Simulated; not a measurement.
# Sr2O6NH3, PBEsol: a self-consistent calculation at fixed positions

Program: an electronic-structure code (development build), plane waves with its own PAW datasets. The cell comes from a database entry, at a slightly scaled volume.

## Input

Lengths are in Å, energies in eV and positions fractional. Keys for the starting density, mixing and convergence are left out.

```yaml
crystal:
  lattice:
    - [3.316932, 5.745093, 0.0]
    - [-3.316932, 5.745093, 0.0]
    - [0.0, 0.0, 3.574754]
  atoms:
    - { symbol: Sr, position: [0.6667, 0.6666, 0.0] }
    - { symbol: Sr, position: [0.3333, 0.3334, 0.0] }
    - { symbol: O, position: [0.0, 0.19, 0.0] }
    - { symbol: O, position: [0.19, 0.81, 0.0] }
    - { symbol: O, position: [0.81, 0.0, 0.0] }
    - { symbol: "N", position: [0.0, 0.0, 0.0] }
    - { symbol: O, position: [0.4532, 0.0, 0.5] }
    - { symbol: O, position: [0.0, 0.5468, 0.5] }
    - { symbol: O, position: [0.5468, 0.4532, 0.5] }
    - { symbol: H, position: [0.306194, 0.000237, 0.5] }
    - { symbol: H, position: [0.000237, 0.693569, 0.5] }
    - { symbol: H, position: [0.693569, 0.306194, 0.5] }
kpoints:
  mp_grid: { grid: [3, 3, 5], shift: [0.0, 0.0, 0.5] }
magnetization:
  spin_polarized: false
scf:
  occupations: { method: fermi_dirac, width: 0.121 }
  lower_state_search: "off"
hamiltonian:
  pseudopotentials: { kind: paw }
  xc: pbesol
basis:
  ecutwfc: 420
```

## Result

- Free energy: -10779.3717 eV per cell, -898.2810 eV per atom (its zero depends on the PAW datasets)
- Energy extrapolated to zero smearing: -10779.3717 eV per cell
- Valence electrons: 64
- k-points at the start of the run: 15
- Spin: not polarised

Electrons near each atom are the smooth valence density's integral over a sphere (radii in Å: Sr 1.40, O 0.95, N 1.02, H 0.66). The spheres may overlap, only waves up to 11 Å⁻¹ are summed, and the values aren't ionic charges.

| Atom | Electrons |
|---|---|
| Sr 1 | 8.04 |
| Sr 2 | 8.04 |
| O 3 | 5.95 |
| O 4 | 5.95 |
| O 5 | 5.95 |
| N 6 | 6.67 |
| O 7 | 5.80 |
| O 8 | 5.80 |
| O 9 | 5.80 |
| H 10 | 1.04 |
| H 11 | 1.04 |
| H 12 | 1.04 |

Long-wave Fourier components of the smooth valence density, as its integral over the cell times exp(-iG·r), in electrons:

| h k l | d, Å | Re | Im |
|---|---|---|---|
| 0 1 0 | 5.745 | 1.04 | 0.00 |
| 1 0 0 | 5.745 | 1.05 | 0.00 |
| 1 1 0 | 5.745 | 1.05 | 0.00 |
| 0 0 1 | 3.575 | 12.3 | 0.00 |
| 1 -1 0 | 3.317 | 7.48 | -1.50 |
| 1 2 0 | 3.317 | 7.48 | -1.50 |
| 2 1 0 | 3.317 | 7.48 | 1.49 |
| 0 1 1 | 3.035 | 10.0 | 0.00 |
| 0 1 -1 | 3.035 | 10.0 | 0.00 |
| 1 0 1 | 3.035 | 10.0 | 0.00 |
| 1 0 -1 | 3.035 | 10.0 | 0.00 |
| 1 1 1 | 3.035 | 10.0 | 0.00 |
| 1 1 -1 | 3.035 | 10.0 | 0.00 |
| 0 2 0 | 2.873 | 7.84 | 0.00 |

This state isn't known to be the ground state.
